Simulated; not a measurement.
# BiBa2Sb2, PBE: a self-consistent calculation at fixed positions

Program: an electronic-structure code (development build), plane waves with its own PAW datasets. The cell matches entry 4311687 of the Crystallography Open Database, at 1.024 times its volume per atom.

## Input

Lengths are in Å, energies in eV and positions fractional. Keys for the starting density, mixing and convergence are left out.

```yaml
crystal:
  lattice:
    - [-2.42011, 3.87401, 4.988774]
    - [4.840219, 0.0, 0.0]
    - [2.42011, 3.87401, -4.988774]
  atoms:
    - { symbol: Bi, position: [0.0, 0.0, 0.0] }
    - { symbol: Ba, position: [0.72021, 0.22021, 0.27979] }
    - { symbol: Ba, position: [0.27979, 0.77979, 0.72021] }
    - { symbol: Sb, position: [0.7016, 0.5, 0.7016] }
    - { symbol: Sb, position: [0.2984, 0.5, 0.2984] }
kpoints:
  mp_grid: { grid: [3, 4, 3], shift: [0.5, 0.5, 0.5] }
magnetization:
  spin_polarized: false
scf:
  occupations: { method: gaussian, width: 0.03 }
  lower_state_search: "off"
hamiltonian:
  pseudopotentials: { kind: paw }
  xc: pbe
basis:
  ecutwfc: 420
```

## Result

- Free energy: -37268.9269 eV per cell, -7453.7854 eV per atom (its zero depends on the PAW datasets)
- Energy extrapolated to zero smearing: -37268.9254 eV per cell
- Valence electrons: 65
- k-points at the start of the run: 12
- Spin: not polarised

Electrons near each atom are the smooth valence density's integral over a sphere (radii in Å: Bi 1.40, Ba 1.40, Sb 1.40). The spheres may overlap, only waves up to 11 Å⁻¹ are summed, and the values aren't ionic charges.

| Atom | Electrons |
|---|---|
| Bi 1 | 12.79 |
| Ba 2 | 7.37 |
| Ba 3 | 7.37 |
| Sb 4 | 13.09 |
| Sb 5 | 13.09 |

Long-wave Fourier components of the smooth valence density, as its integral over the cell times exp(-iG·r), in electrons:

| h k l | d, Å | Re | Im |
|---|---|---|---|
| 0 0 1 | 6.120 | 2.09 | 0.00 |
| 1 0 0 | 6.120 | 2.09 | 0.00 |
| 1 0 -1 | 4.989 | 23.9 | 0.00 |
| 1 -1 -1 | 4.355 | -9.97 | 0.00 |
| 0 1 0 | 4.355 | -9.98 | 0.00 |
| 0 1 1 | 4.105 | 6.43 | 0.00 |
| 1 -1 0 | 4.105 | 6.43 | 0.00 |
| 1 0 1 | 3.874 | 2.35 | 0.00 |
| 1 -1 -2 | 3.170 | 20.8 | 0.00 |
| 2 -1 -1 | 3.170 | 20.8 | 0.00 |
| 0 1 -1 | 3.170 | 20.8 | 0.00 |
| 1 1 0 | 3.170 | 20.8 | 0.00 |
| 0 0 2 | 3.060 | -13.4 | 0.00 |
| 2 0 0 | 3.060 | -13.4 | 0.00 |

This state isn't known to be the ground state.
